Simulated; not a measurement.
# Co2Cl4, PBE +U: a self-consistent calculation at fixed positions

Program: an electronic-structure code (development build), plane waves with its own PAW datasets. The cell is a known structure type with other elements put in, at an estimated volume. It was generated, and needn't be a real material.

## Input

Lengths are in Å, energies in eV and positions fractional. Keys for the starting density, mixing and convergence are left out.

```yaml
crystal:
  lattice:
    - [5.73150413, 0.0, 0.0]
    - [0.0, 5.73150413, 0.0]
    - [0.0, 0.0, 3.76761385]
  atoms:
    - { symbol: Co, position: [0.0, 0.0, 0.0], spin: 3.0 }
    - { symbol: Co, position: [0.5, 0.5, 0.5], spin: -3.0 }
    - { symbol: Cl, position: [0.304, 0.304, 0.0] }
    - { symbol: Cl, position: [0.696, 0.696, 0.0] }
    - { symbol: Cl, position: [0.804, 0.196, 0.5] }
    - { symbol: Cl, position: [0.196, 0.804, 0.5] }
kpoints:
  mp_grid: { grid: [3, 3, 5], shift: [0.0, 0.0, 0.0] }
magnetization:
  spin_polarized: true
scf:
  occupations: { method: gaussian, width: 0.0274 }
hamiltonian:
  pseudopotentials: { kind: paw }
  xc: pbe
  hubbard:
    projectors: all-electron-ortho-atomic
    sites: [{ species: Co, l: d, u_eff: 4.46 }]
basis:
  ecutwfc: 420
```

## Result

- Free energy: -14571.7171 eV per cell, -2428.6195 eV per atom (its zero depends on the PAW datasets)
- Energy extrapolated to zero smearing: -14571.7171 eV per cell
- Valence electrons: 62
- k-points at the start of the run: 12
- Spin: collinear
- Total spin moment of the cell: about 0.0 μB

Electrons near each atom are the smooth valence density's integral over a sphere (radii in Å: Co 1.39, Cl 1.28). The spheres may overlap, only waves up to 11 Å⁻¹ are summed, and the values aren't ionic charges. The spin moments are the program's own, from other spheres that don't overlap.

| Atom | Electrons | Spin moment, μB |
|---|---|---|
| Co 1 | 16.00 | 2.65 |
| Co 2 | 16.00 | -2.65 |
| Cl 3 | 6.27 | -0.02 |
| Cl 4 | 6.27 | -0.02 |
| Cl 5 | 6.27 | 0.02 |
| Cl 6 | 6.27 | 0.02 |

Long-wave Fourier components of the smooth valence density, as its integral over the cell times exp(-iG·r), in electrons:

| h k l | d, Å | Re | Im |
|---|---|---|---|
| 1 1 0 | 4.053 | 29.9 | 0.00 |
| 1 -1 0 | 4.053 | 29.9 | 0.00 |
| 0 1 1 | 3.148 | 20.3 | 0.00 |
| 0 1 -1 | 3.148 | 20.3 | 0.00 |
| 1 0 1 | 3.148 | 20.3 | 0.00 |
| 1 0 -1 | 3.148 | 20.3 | 0.00 |
| 0 2 0 | 2.866 | 14.1 | 0.00 |
| 2 0 0 | 2.866 | 14.1 | 0.00 |
| 1 1 1 | 2.759 | -11.0 | 0.00 |
| 1 1 -1 | 2.759 | -11.0 | 0.00 |
| 1 -1 1 | 2.759 | 11.0 | 0.00 |
| 1 -1 -1 | 2.759 | 11.0 | 0.00 |
| 1 2 0 | 2.563 | 6.42 | 0.00 |
| 1 -2 0 | 2.563 | -6.42 | 0.00 |

This state isn't known to be the ground state.
